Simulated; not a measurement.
# Be8B4, a composed functional: a self-consistent calculation at fixed positions

Program: an electronic-structure code (development build), plane waves with its own PAW datasets. The cell is strained, with displaced atoms. It was generated, and needn't be a real material.

## Input

Lengths are in Å, energies in eV and positions fractional. Keys for the starting density, mixing and convergence are left out.

```yaml
crystal:
  lattice:
    - [-4.741153, 2.390227, 2.587956]
    - [2.098324, -2.219871, 4.461052]
    - [2.282544, 2.277472, -0.063309]
  atoms:
    - { symbol: Be, position: [0.134946, 0.189789, 0.55473] }
    - { symbol: Be, position: [0.138237, 0.699967, 0.085835] }
    - { symbol: Be, position: [0.60343, 0.946073, 0.808024] }
    - { symbol: Be, position: [0.6144, 0.425437, 0.311676] }
    - { symbol: Be, position: [0.369352, 0.561348, 0.721887] }
    - { symbol: Be, position: [0.357187, 0.05703, 0.160295] }
    - { symbol: Be, position: [0.854385, 0.300885, 0.896453] }
    - { symbol: Be, position: [0.86037, 0.791256, 0.423005] }
    - { symbol: B, position: [0.997885, 0.988422, 0.980671] }
    - { symbol: B, position: [0.002395, 0.517587, 0.489546] }
    - { symbol: B, position: [0.50332, 0.764164, 0.247264] }
    - { symbol: B, position: [0.502474, 0.249016, 0.787846] }
kpoints:
  mp_grid: { grid: [3, 4, 6], shift: [0.0, 0.5, 0.0] }
magnetization:
  spin_polarized: false
scf:
  occupations: { method: fermi_dirac }
  lower_state_search: "off"
hamiltonian:
  pseudopotentials: { kind: paw }
  xc: { exchange: rpw86, correlation: lda }
basis:
  ecutwfc: 420
```

## Result

- Free energy: -1430.9995 eV per cell, -119.2500 eV per atom (its zero depends on the PAW datasets)
- Energy extrapolated to zero smearing: -1430.9439 eV per cell
- Valence electrons: 28
- k-points at the start of the run: 36
- Spin: not polarised

Electrons near each atom are the smooth valence density's integral over a sphere (radii in Å: Be 1.31, B 1.15). The spheres may overlap, only waves up to 11 Å⁻¹ are summed, and the values aren't ionic charges.

| Atom | Electrons |
|---|---|
| Be 1 | 2.38 |
| Be 2 | 2.62 |
| Be 3 | 2.66 |
| Be 4 | 2.54 |
| Be 5 | 2.53 |
| Be 6 | 2.66 |
| Be 7 | 2.37 |
| Be 8 | 2.60 |
| B 9 | 3.10 |
| B 10 | 3.10 |
| B 11 | 3.19 |
| B 12 | 3.28 |

Long-wave Fourier components of the smooth valence density, as its integral over the cell times exp(-iG·r), in electrons:

| h k l | d, Å | Re | Im |
|---|---|---|---|
| 1 0 0 | 5.603 | -0.47 | -0.21 |
| 0 1 0 | 5.357 | 0.34 | 0.38 |
| 1 -1 0 | 4.153 | -0.37 | -0.64 |
| 1 1 0 | 3.641 | -0.09 | 0.38 |
| 1 0 -1 | 3.116 | -0.62 | -0.16 |
| 0 0 1 | 3.078 | 0.58 | 0.13 |
| 2 0 0 | 2.801 | 5.23 | -0.15 |
| 0 1 -1 | 2.752 | -0.11 | -0.43 |
| 1 -1 -1 | 2.698 | 0.15 | -0.36 |
| 1 1 -1 | 2.690 | 5.29 | -0.17 |
| 0 2 0 | 2.679 | -0.24 | 0.04 |
| 2 -1 0 | 2.628 | 0.23 | -0.28 |
| 0 1 1 | 2.593 | 5.07 | -0.18 |
| 1 -2 0 | 2.550 | 4.26 | 0.25 |

This state isn't known to be the ground state.
